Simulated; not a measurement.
# La4Co4Al2C2, PBE: a self-consistent calculation at fixed positions

Program: an electronic-structure code (development build), plane waves with its own PAW datasets. The cell is a slab in vacuum. It was generated, and needn't be a real material.

## Input

Lengths are in Å, energies in eV and positions fractional. Keys for the starting density, mixing and convergence are left out.

```yaml
crystal:
  lattice:
    - [4.239082, 0.0, 0.0]
    - [2.18887, -5.528751, 0.0]
    - [0.0, 0.0, 21.364792]
  atoms:
    - { symbol: La, position: [0.329695, 0.224805, 0.022789] }
    - { symbol: La, position: [0.661776, 0.60688, 0.264306] }
    - { symbol: La, position: [0.933327, 0.085745, 0.171359] }
    - { symbol: La, position: [0.250055, 0.467203, 0.40987] }
    - { symbol: Co, position: [0.073103, 0.771756, 0.049511] }
    - { symbol: Co, position: [0.38513, 0.173894, 0.288907] }
    - { symbol: Co, position: [0.203018, 0.522707, 0.146268] }
    - { symbol: Co, position: [0.517784, 0.915962, 0.387566] }
    - { symbol: Al, position: [0.621764, 0.652773, 0.09505] }
    - { symbol: Al, position: [0.972185, 0.029021, 0.334765] }
    - { symbol: C, position: [0.292003, 0.347436, 0.217637] }
    - { symbol: C, position: [0.62321, 0.719125, 0.456704] }
kpoints:
  mp_grid: { grid: [5, 3, 1], shift: [0.0, 0.0, 0.0] }
magnetization:
  spin_polarized: false
scf:
  occupations: { method: fermi_dirac, width: 0.0417 }
  lower_state_search: "off"
hamiltonian:
  pseudopotentials: { kind: paw }
  xc: pbe
basis:
  ecutwfc: 420
```

## Result

- Free energy: -47080.3143 eV per cell, -3923.3595 eV per atom (its zero depends on the PAW datasets)
- Energy extrapolated to zero smearing: -47080.2813 eV per cell
- Valence electrons: 126
- k-points at the start of the run: 8
- Spin: not polarised

Electrons near each atom are the smooth valence density's integral over a sphere (radii in Å: La 1.40, Co 1.39, Al 1.40, C 1.06). The spheres may overlap, only waves up to 11 Å⁻¹ are summed, and the values aren't ionic charges.

| Atom | Electrons |
|---|---|
| La 1 | 8.14 |
| La 2 | 8.22 |
| La 3 | 8.21 |
| La 4 | 8.15 |
| Co 5 | 16.52 |
| Co 6 | 17.11 |
| Co 7 | 17.07 |
| Co 8 | 16.95 |
| Al 9 | 2.22 |
| Al 10 | 2.22 |
| C 11 | 3.89 |
| C 12 | 3.44 |

Long-wave Fourier components of the smooth valence density, as its integral over the cell times exp(-iG·r), in electrons:

| h k l | d, Å | Re | Im |
|---|---|---|---|
| 0 0 1 | 21.365 | 12.9 | -82.5 |
| 0 0 2 | 10.682 | -5.00 | -1.66 |
| 0 0 3 | 7.122 | 13.7 | -25.9 |
| 0 1 0 | 5.529 | -0.37 | 5.24 |
| 0 1 1 | 5.352 | -13.4 | 3.60 |
| 0 1 -1 | 5.352 | -5.75 | 1.34 |
| 0 0 4 | 5.341 | -7.05 | -6.25 |
| 0 1 2 | 4.910 | 5.56 | 40.4 |
| 0 1 -2 | 4.910 | -1.74 | 1.80 |
| 0 1 3 | 4.367 | 48.2 | -1.73 |
| 0 1 -3 | 4.367 | -4.31 | -0.06 |
| 0 0 5 | 4.273 | 10.3 | -10.2 |
| 1 1 0 | 3.975 | -24.4 | 24.8 |
| 1 0 0 | 3.941 | -10.9 | -30.8 |

This state isn't known to be the ground state.
